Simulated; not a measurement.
# Sr4Hg4F, PBE: a self-consistent calculation at fixed positions

Program: an electronic-structure code (development build), plane waves with its own PAW datasets. The cell is a crystal's, with a point defect. It was generated, and needn't be a real material.

## Input

Lengths are in Å, energies in eV and positions fractional. Keys for the starting density, mixing and convergence are left out.

```yaml
crystal:
  lattice:
    - [4.027266, 0.008266, -3.933607]
    - [-0.059553, 7.678861, -0.076085]
    - [3.869751, -0.067819, 3.776093]
  atoms:
    - { symbol: Sr, position: [0.995978, 0.246658, 0.497261] }
    - { symbol: Sr, position: [0.018053, 0.752462, 0.509875] }
    - { symbol: Sr, position: [0.507074, 0.248147, 0.010819] }
    - { symbol: Sr, position: [0.516199, 0.747919, 0.014258] }
    - { symbol: Hg, position: [0.999408, 0.992994, 0.006678] }
    - { symbol: Hg, position: [0.996154, 0.491367, 0.999078] }
    - { symbol: Hg, position: [0.498639, 0.002649, 0.516045] }
    - { symbol: Hg, position: [0.488787, 0.496121, 0.50279] }
    - { symbol: F, position: [0.216775, 0.511048, 0.684057] }
kpoints:
  mp_grid: { grid: [3, 3, 4], shift: [0.5, 0.0, 0.0] }
magnetization:
  spin_polarized: false
scf:
  occupations: { method: fermi_dirac }
  lower_state_search: "off"
hamiltonian:
  pseudopotentials: { kind: paw }
  xc: pbe
basis:
  ecutwfc: 420
```

## Result

- Free energy: -70240.4785 eV per cell, -7804.4976 eV per atom (its zero depends on the PAW datasets)
- Energy extrapolated to zero smearing: -70240.4067 eV per cell
- Valence electrons: 127
- k-points at the start of the run: 19
- Spin: not polarised

Electrons near each atom are the smooth valence density's integral over a sphere (radii in Å: Sr 1.40, Hg 1.40, F 0.96). The spheres may overlap, only waves up to 11 Å⁻¹ are summed, and the values aren't ionic charges.

| Atom | Electrons |
|---|---|
| Sr 1 | 8.07 |
| Sr 2 | 8.09 |
| Sr 3 | 8.07 |
| Sr 4 | 8.06 |
| Hg 5 | 18.63 |
| Hg 6 | 18.74 |
| Hg 7 | 18.63 |
| Hg 8 | 19.14 |
| F 9 | 6.96 |

Long-wave Fourier components of the smooth valence density, as its integral over the cell times exp(-iG·r), in electrons:

| h k l | d, Å | Re | Im |
|---|---|---|---|
| 0 1 0 | 7.677 | -6.27 | -0.48 |
| 1 0 0 | 5.628 | 1.39 | -6.61 |
| 0 0 1 | 5.404 | -2.53 | 6.30 |
| 1 1 0 | 4.546 | -0.11 | 7.14 |
| 1 -1 0 | 4.532 | -2.04 | 5.96 |
| 0 1 -1 | 4.472 | 3.00 | 5.23 |
| 0 1 1 | 4.368 | 1.58 | -4.59 |
| 1 0 1 | 3.946 | 41.1 | 5.41 |
| 1 0 -1 | 3.852 | 30.1 | 5.21 |
| 0 2 0 | 3.838 | 41.4 | 1.97 |
| 1 -1 1 | 3.532 | -3.02 | -6.10 |
| 1 1 1 | 3.487 | -6.60 | -6.58 |
| 1 1 -1 | 3.471 | 4.69 | -1.51 |
| 1 -1 -1 | 3.415 | 5.76 | 0.70 |

This state isn't known to be the ground state.
